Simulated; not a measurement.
# Sb4Sr6O16H, r2SCAN: a self-consistent calculation at fixed positions

Program: an electronic-structure code (development build), plane waves with its own PAW datasets. The cell is a crystal's, with a point defect. It was generated, and needn't be a real material.

## Input

Lengths are in Å, energies in eV and positions fractional. Keys for the starting density, mixing and convergence are left out.

```yaml
crystal:
  lattice:
    - [5.845878, 3.378041, -6.903193]
    - [-2.821552, 5.031353, 0.066014]
    - [2.873486, 1.800368, 6.915316]
  atoms:
    - { symbol: Sb, position: [0.089674, 0.505949, 0.297636] }
    - { symbol: Sb, position: [0.586446, 0.015005, 0.788376] }
    - { symbol: Sb, position: [0.420265, 0.989732, 0.203553] }
    - { symbol: Sb, position: [0.905704, 0.473494, 0.664026] }
    - { symbol: Sr, position: [0.996335, 0.989546, 0.002394] }
    - { symbol: Sr, position: [0.487609, 0.513633, 0.509562] }
    - { symbol: Sr, position: [0.307451, 0.493317, 0.90502] }
    - { symbol: Sr, position: [0.783318, 0.999734, 0.408457] }
    - { symbol: Sr, position: [0.204007, 0.989592, 0.588396] }
    - { symbol: Sr, position: [0.710618, 0.486697, 0.075437] }
    - { symbol: O, position: [0.15857, 0.486283, 0.155939] }
    - { symbol: O, position: [0.675169, 0.000886, 0.677497] }
    - { symbol: O, position: [0.310046, 7.8e-05, 0.333601] }
    - { symbol: O, position: [0.821393, 0.479575, 0.835642] }
    - { symbol: O, position: [0.48733, 0.239262, 0.780973] }
    - { symbol: O, position: [0.995967, 0.720206, 0.307182] }
    - { symbol: O, position: [0.483391, 0.762481, 0.785378] }
    - { symbol: O, position: [0.995159, 0.244306, 0.29102] }
    - { symbol: O, position: [0.235259, 0.50536, 0.53467] }
    - { symbol: O, position: [0.732253, 0.014429, 0.029132] }
    - { symbol: O, position: [0.004402, 0.248879, 0.707917] }
    - { symbol: O, position: [0.523336, 0.752872, 0.205257] }
    - { symbol: O, position: [0.289704, 0.003459, 0.981615] }
    - { symbol: O, position: [0.784552, 0.506062, 0.473799] }
    - { symbol: O, position: [0.00144, 0.737853, 0.701879] }
    - { symbol: O, position: [0.493641, 0.245802, 0.19753] }
    - { symbol: H, position: [0.413935, 0.958076, 0.912556] }
kpoints:
  mp_grid: { grid: [2, 3, 3], shift: [0.0, 0.0, 0.5] }
magnetization:
  spin_polarized: false
scf:
  occupations: { method: gaussian, width: 0.013 }
  lower_state_search: "off"
hamiltonian:
  pseudopotentials: { kind: paw }
  xc: r2scan
total_charge: 2
basis:
  ecutwfc: 500
```

## Result

- Free energy: -56441.1735 eV per cell, -2090.4138 eV per atom (its zero depends on the PAW datasets)
- Energy extrapolated to zero smearing: -56441.1718 eV per cell
- Valence electrons: 215
- k-points at the start of the run: 10
- Spin: not polarised

Electrons near each atom are the smooth valence density's integral over a sphere (radii in Å: Sb 1.40, Sr 1.40, O 0.95, H 0.66). The spheres may overlap, only waves up to 11 Å⁻¹ are summed, and the values aren't ionic charges.

| Atom | Electrons |
|---|---|
| Sb 1 | 17.21 |
| Sb 2 | 17.36 |
| Sb 3 | 16.27 |
| Sb 4 | 16.92 |
| Sr 5 | 7.90 |
| Sr 6 | 7.94 |
| Sr 7 | 7.91 |
| Sr 8 | 7.90 |
| Sr 9 | 7.93 |
| Sr 10 | 7.93 |
| O 11 | 6.29 |
| O 12 | 6.50 |
| O 13 | 5.88 |
| O 14 | 5.79 |
| O 15 | 6.05 |
| O 16 | 6.10 |
| O 17 | 5.83 |
| O 18 | 5.82 |
| O 19 | 5.73 |
| O 20 | 5.69 |
| O 21 | 6.08 |
| O 22 | 5.89 |
| O 23 | 5.81 |
| O 24 | 6.12 |
| O 25 | 5.79 |
| O 26 | 5.96 |
| H 27 | 0.48 |

Long-wave Fourier components of the smooth valence density, as its integral over the cell times exp(-iG·r), in electrons:

| h k l | d, Å | Re | Im |
|---|---|---|---|
| 1 0 0 | 9.100 | -1.57 | 0.24 |
| 0 0 1 | 7.255 | -2.86 | 1.01 |
| 1 0 -1 | 6.910 | 2.69 | 3.57 |
| 0 1 0 | 5.766 | 0.62 | -2.73 |
| 1 0 1 | 4.926 | -36.6 | -3.52 |
| 1 1 0 | 4.897 | -31.5 | -1.08 |
| 1 -1 0 | 4.844 | -36.8 | 1.48 |
| 2 0 -1 | 4.611 | 3.50 | 0.10 |
| 0 1 1 | 4.590 | 20.6 | -2.03 |
| 2 0 0 | 4.550 | 21.2 | 4.38 |
| 1 -1 -1 | 4.478 | 2.16 | 0.33 |
| 0 1 -1 | 4.441 | 13.9 | -3.49 |
| 1 1 -1 | 4.378 | 1.81 | -3.14 |
| 1 0 -2 | 3.840 | 2.39 | 2.34 |

This state isn't known to be the ground state.
